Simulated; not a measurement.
# DyBaFe2Pt5, PBE +U: a self-consistent calculation at fixed positions

Program: an electronic-structure code (development build), plane waves with its own PAW datasets. The cell is a known structure type with other elements put in, at an estimated volume. It was generated, and needn't be a real material.

## Input

Lengths are in Å, energies in eV and positions fractional. Keys for the starting density, mixing and convergence are left out.

```yaml
crystal:
  lattice:
    - [4.27197705, 0.0, 0.0]
    - [0.0, 4.25969749, 0.0]
    - [0.0, 0.0, 8.23140991]
  atoms:
    - { symbol: Dy, position: [0.0, 0.0, 0.5] }
    - { symbol: Ba, position: [0.0, 0.0, 0.0] }
    - { symbol: Fe, position: [0.5, 0.5, 0.25897] }
    - { symbol: Fe, position: [0.5, 0.5, 0.74103] }
    - { symbol: Pt, position: [0.5, 0.5, 0.0] }
    - { symbol: Pt, position: [0.5, 0.0, 0.30515] }
    - { symbol: Pt, position: [0.5, 0.0, 0.69485] }
    - { symbol: Pt, position: [0.0, 0.5, 0.30424] }
    - { symbol: Pt, position: [0.0, 0.5, 0.69576] }
  symmetry: { detect: false, time_reversal: true }
kpoints:
  mp_grid: { grid: [4, 4, 3], shift: [0.0, 0.5, 0.0] }
magnetization:
  spin_polarized: true
scf:
  occupations: { method: fermi_dirac, width: 0.0469 }
  lower_state_search: "off"
hamiltonian:
  pseudopotentials: { kind: paw }
  xc: pbe
  hubbard:
    projectors: all-electron-ortho-atomic
    sites:
      - { species: Dy, l: f, u_eff: 4.52 }
      - { species: Fe, l: d, u_eff: 5.56 }
basis:
  ecutwfc: 420
```

## Result

- Free energy: -88118.3563 eV per cell, -9790.9285 eV per atom (its zero depends on the PAW datasets)
- Energy extrapolated to zero smearing: -88118.3488 eV per cell
- Valence electrons: 152
- k-points at the start of the run: 24
- Spin: collinear
- Total spin moment of the cell: about -5.0 μB

Electrons near each atom are the smooth valence density's integral over a sphere (radii in Å: Dy 1.40, Ba 1.40, Fe 1.40, Pt 1.40). The spheres may overlap, only waves up to 11 Å⁻¹ are summed, and the values aren't ionic charges. The spin moments are the program's own, from other spheres that don't overlap.

| Atom | Electrons | Spin moment, μB |
|---|---|---|
| Dy 1 | 18.35 | -4.96 |
| Ba 2 | 7.54 | 0.00 |
| Fe 3 | 17.68 | -2.50 |
| Fe 4 | 17.67 | 2.50 |
| Pt 5 | 17.52 | 0.00 |
| Pt 6 | 17.53 | -0.12 |
| Pt 7 | 17.53 | 0.13 |
| Pt 8 | 17.52 | -0.12 |
| Pt 9 | 17.52 | 0.12 |

Long-wave Fourier components of the smooth valence density, as its integral over the cell times exp(-iG·r), in electrons:

| h k l | d, Å | Re | Im |
|---|---|---|---|
| 0 0 1 | 8.231 | -17.5 | 0.00 |
| 1 0 0 | 4.272 | -19.5 | 0.00 |
| 0 1 0 | 4.260 | -19.5 | 0.00 |
| 0 0 2 | 4.116 | -34.0 | 0.00 |
| 1 0 1 | 3.792 | -21.1 | 0.00 |
| 1 0 -1 | 3.792 | -21.1 | 0.00 |
| 0 1 1 | 3.783 | -21.3 | 0.00 |
| 0 1 -1 | 3.783 | -21.3 | 0.00 |
| 1 1 0 | 3.016 | 6.15 | 0.00 |
| 1 -1 0 | 3.016 | 6.15 | 0.00 |
| 1 0 2 | 2.964 | 27.4 | 0.00 |
| 1 0 -2 | 2.964 | 27.4 | 0.00 |
| 0 1 2 | 2.960 | 27.6 | 0.00 |
| 0 1 -2 | 2.960 | 27.6 | 0.00 |

This state isn't known to be the ground state. An open f shell has many self-consistent states, and a run often ends in a higher one.
